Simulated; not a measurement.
# Ni6Nb2, PBE: a self-consistent calculation at fixed positions

Program: an electronic-structure code (development build), plane waves with its own PAW datasets. The cell is a slab in vacuum. It was generated, and needn't be a real material.

## Input

Lengths are in Å, energies in eV and positions fractional. Keys for the starting density, mixing and convergence are left out.

```yaml
crystal:
  lattice:
    - [3.612773, 0.0, 0.0]
    - [0.090245, 3.75412, 0.0]
    - [0.0, 0.0, 19.992515]
  atoms:
    - { symbol: Ni, position: [0.509908, 0.416938, 0.03857] }
    - { symbol: Ni, position: [0.55904, 0.476442, 0.236779] }
    - { symbol: Ni, position: [0.12941, 0.469056, 0.142956] }
    - { symbol: Ni, position: [0.043875, 0.59125, 0.345578] }
    - { symbol: Ni, position: [0.486531, 0.918884, 0.122142] }
    - { symbol: Ni, position: [0.485363, 0.954774, 0.343412] }
    - { symbol: Nb, position: [0.971725, 0.028385, 0.041289] }
    - { symbol: Nb, position: [0.062788, 0.948699, 0.244783] }
kpoints:
  mp_grid: { grid: [5, 5, 1], shift: [0.0, 0.5, 0.0] }
magnetization:
  spin_polarized: false
scf:
  occupations: { method: fermi_dirac }
  lower_state_search: "off"
hamiltonian:
  pseudopotentials: { kind: paw }
  xc: pbe
basis:
  ecutwfc: 420
```

## Result

- Free energy: -44138.2682 eV per cell, -5517.2835 eV per atom (its zero depends on the PAW datasets)
- Energy extrapolated to zero smearing: -44138.1196 eV per cell
- Valence electrons: 134
- k-points at the start of the run: 13
- Spin: not polarised

Electrons near each atom are the smooth valence density's integral over a sphere (radii in Å: Ni 1.38, Nb 1.40). The spheres may overlap, only waves up to 11 Å⁻¹ are summed, and the values aren't ionic charges.

| Atom | Electrons |
|---|---|
| Ni 1 | 17.98 |
| Ni 2 | 17.71 |
| Ni 3 | 17.82 |
| Ni 4 | 17.62 |
| Ni 5 | 17.96 |
| Ni 6 | 17.61 |
| Nb 7 | 11.46 |
| Nb 8 | 11.34 |

Long-wave Fourier components of the smooth valence density, as the integral over the cell of the density times exp(-iG·r), in electrons:

| h k l | d, Å | Re | Im |
|---|---|---|---|
| 0 0 1 | 19.992 | 35.6 | -94.1 |
| 0 0 2 | 9.996 | -19.7 | -19.9 |
| 0 0 3 | 6.664 | 21.8 | -18.5 |
| 0 0 4 | 4.998 | -14.5 | -31.9 |
| 0 0 5 | 3.998 | -5.28 | 9.28 |
| 0 1 0 | 3.754 | -11.5 | 8.18 |
| 0 1 1 | 3.690 | 4.85 | -3.56 |
| 0 1 -1 | 3.690 | -17.5 | -20.8 |
| 1 0 0 | 3.612 | -18.2 | -12.8 |
| 1 0 1 | 3.554 | -22.5 | 8.56 |
| 1 0 -1 | 3.554 | -0.93 | -12.4 |
| 0 1 2 | 3.514 | -6.19 | -5.09 |
| 0 1 -2 | 3.514 | 16.0 | -18.3 |
| 1 0 2 | 3.397 | -7.04 | 13.0 |

This state isn't known to be the ground state. Spin polarisation was switched off, and a magnetic state may lie much lower.
